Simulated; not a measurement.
# Ni2VAl, PBE0: a self-consistent calculation at fixed positions

Program: an electronic-structure code (development build), plane waves with its own PAW datasets. The cell is a known structure type with other elements put in, at an estimated volume. It was generated, and needn't be a real material.

## Input

Lengths are in Å, energies in eV and positions fractional. Keys for the starting density, mixing and convergence are left out.

```yaml
crystal:
  lattice:
    - [0.0, 2.882958, 2.882958]
    - [2.882958, 0.0, 2.882958]
    - [2.882958, 2.882958, 0.0]
  atoms:
    - { symbol: Ni, position: [0.25, 0.25, 0.25] }
    - { symbol: Ni, position: [0.75, 0.75, 0.75] }
    - { symbol: V, position: [0.5, 0.5, 0.5] }
    - { symbol: Al, position: [0.0, 0.0, 0.0] }
kpoints:
  mp_grid: { grid: [3, 3, 3], shift: [0, 0, 0] }
magnetization:
  spin_polarized: false
scf:
  occupations: { method: cold, width: 0.0902 }
hamiltonian:
  pseudopotentials: { kind: paw }
  xc: pbe0
basis:
  ecutwfc: 420
```

## Result

The hybrid ran on the mesh above. Its free energy and density were then corrected to a 5×5×5 mesh, by adding the change that a PBE run showed between the two meshes.

- Free energy: -15126.1845 eV per cell, -3781.5461 eV per atom (its zero depends on the PAW datasets)
- Valence electrons: 52
- k-points at the start of the run: 4
- Spin: not polarised

Electrons near each atom are the smooth valence density's integral over a sphere (radii in Å: Ni 1.38, V 1.40, Al 1.40). The spheres may overlap, only waves up to 11 Å⁻¹ are summed, and the values aren't ionic charges.

| Atom | Electrons |
|---|---|
| Ni 1 | 18.03 |
| Ni 2 | 18.03 |
| V 3 | 12.26 |
| Al 4 | 2.51 |

Long-wave Fourier components of the smooth valence density, as its integral over the cell times exp(-iG·r), in electrons:

| h k l | d, Å | Re | Im |
|---|---|---|---|
| 0 0 1 | 3.329 | -8.09 | 0.00 |
| 0 1 0 | 3.329 | -8.09 | 0.00 |
| 1 0 0 | 3.329 | -8.09 | 0.00 |
| 1 1 1 | 3.329 | -8.09 | 0.00 |
| 0 1 1 | 2.883 | -18.4 | 0.00 |
| 1 0 1 | 2.883 | -18.4 | 0.00 |
| 1 1 0 | 2.883 | -18.4 | 0.00 |
| 0 1 -1 | 2.039 | 26.9 | 0.00 |
| 1 0 -1 | 2.039 | 26.9 | 0.00 |
| 1 1 2 | 2.039 | 26.9 | 0.00 |
| 1 2 1 | 2.039 | 26.9 | 0.00 |
| 1 -1 0 | 2.039 | 26.9 | 0.00 |
| 2 1 1 | 2.039 | 26.9 | 0.00 |
| 0 1 2 | 1.738 | -4.84 | 0.00 |

This state isn't known to be the ground state.
